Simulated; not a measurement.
# Ge2As6Rb2, PBE: a self-consistent calculation at fixed positions

Program: an electronic-structure code (development build), plane waves with its own PAW datasets. The cell is a known structure type with other elements put in, then strained and with its atoms displaced. It was generated, and needn't be a real material.

## Input

Lengths are in Å, energies in eV and positions fractional. Keys for the starting density, mixing and convergence are left out.

```yaml
crystal:
  lattice:
    - [7.782391, 0.056116, 0.075915]
    - [0.048761, 6.701492, -0.08065]
    - [-1.536855, -0.076133, 5.330309]
  atoms:
    - { symbol: Ge, position: [0.131, 0.235201, 0.0729] }
    - { symbol: Ge, position: [0.880789, 0.754243, 0.936489] }
    - { symbol: As, position: [0.123798, 0.25768, 0.702015] }
    - { symbol: As, position: [0.881672, 0.748228, 0.334543] }
    - { symbol: As, position: [0.324656, 0.999729, 0.198284] }
    - { symbol: As, position: [0.671454, 0.509612, 0.809656] }
    - { symbol: As, position: [0.673358, 0.987697, 0.801349] }
    - { symbol: As, position: [0.331048, 0.500168, 0.196714] }
    - { symbol: Rb, position: [0.704672, 0.261617, 0.30285] }
    - { symbol: Rb, position: [0.277512, 0.758298, 0.654192] }
kpoints:
  mp_grid: { grid: [3, 3, 4], shift: [0.5, 0.0, 0.0] }
magnetization:
  spin_polarized: false
scf:
  occupations: { method: fermi_dirac }
  lower_state_search: "off"
hamiltonian:
  pseudopotentials: { kind: paw }
  xc: pbe
basis:
  ecutwfc: 420
```

## Result

- Free energy: -44254.3155 eV per cell, -4425.4315 eV per atom (its zero depends on the PAW datasets)
- Energy extrapolated to zero smearing: -44254.1619 eV per cell
- Valence electrons: 136
- k-points at the start of the run: 19
- Spin: not polarised

Electrons near each atom are the smooth valence density's integral over a sphere (radii in Å: Ge 1.40, As 1.40, Rb 1.40). The spheres may overlap, only waves up to 11 Å⁻¹ are summed, and the values aren't ionic charges.

| Atom | Electrons |
|---|---|
| Ge 1 | 13.63 |
| Ge 2 | 13.39 |
| As 3 | 14.13 |
| As 4 | 13.94 |
| As 5 | 14.01 |
| As 6 | 13.86 |
| As 7 | 13.92 |
| As 8 | 13.83 |
| Rb 9 | 7.53 |
| Rb 10 | 7.53 |

Long-wave Fourier components of the smooth valence density, as its integral over the cell times exp(-iG·r), in electrons:

| h k l | d, Å | Re | Im |
|---|---|---|---|
| 1 0 0 | 7.499 | 8.85 | -1.20 |
| 0 1 0 | 6.699 | 0.54 | 2.02 |
| 0 0 1 | 5.344 | 22.9 | -0.47 |
| 1 0 -1 | 5.035 | 23.4 | -1.41 |
| 1 1 0 | 5.014 | -22.2 | -0.39 |
| 1 -1 0 | 4.978 | 24.4 | -2.08 |
| 0 1 -1 | 4.228 | 0.09 | -3.04 |
| 0 1 1 | 4.129 | 1.42 | -2.97 |
| 1 1 -1 | 4.080 | -22.2 | 1.17 |
| 1 -1 -1 | 3.972 | 27.9 | -0.59 |
| 1 0 1 | 3.888 | -20.0 | 0.93 |
| 2 0 0 | 3.749 | -33.8 | -1.09 |
| 2 0 -1 | 3.548 | -46.6 | -2.59 |
| 1 -1 1 | 3.383 | 1.00 | 1.66 |

This state isn't known to be the ground state.
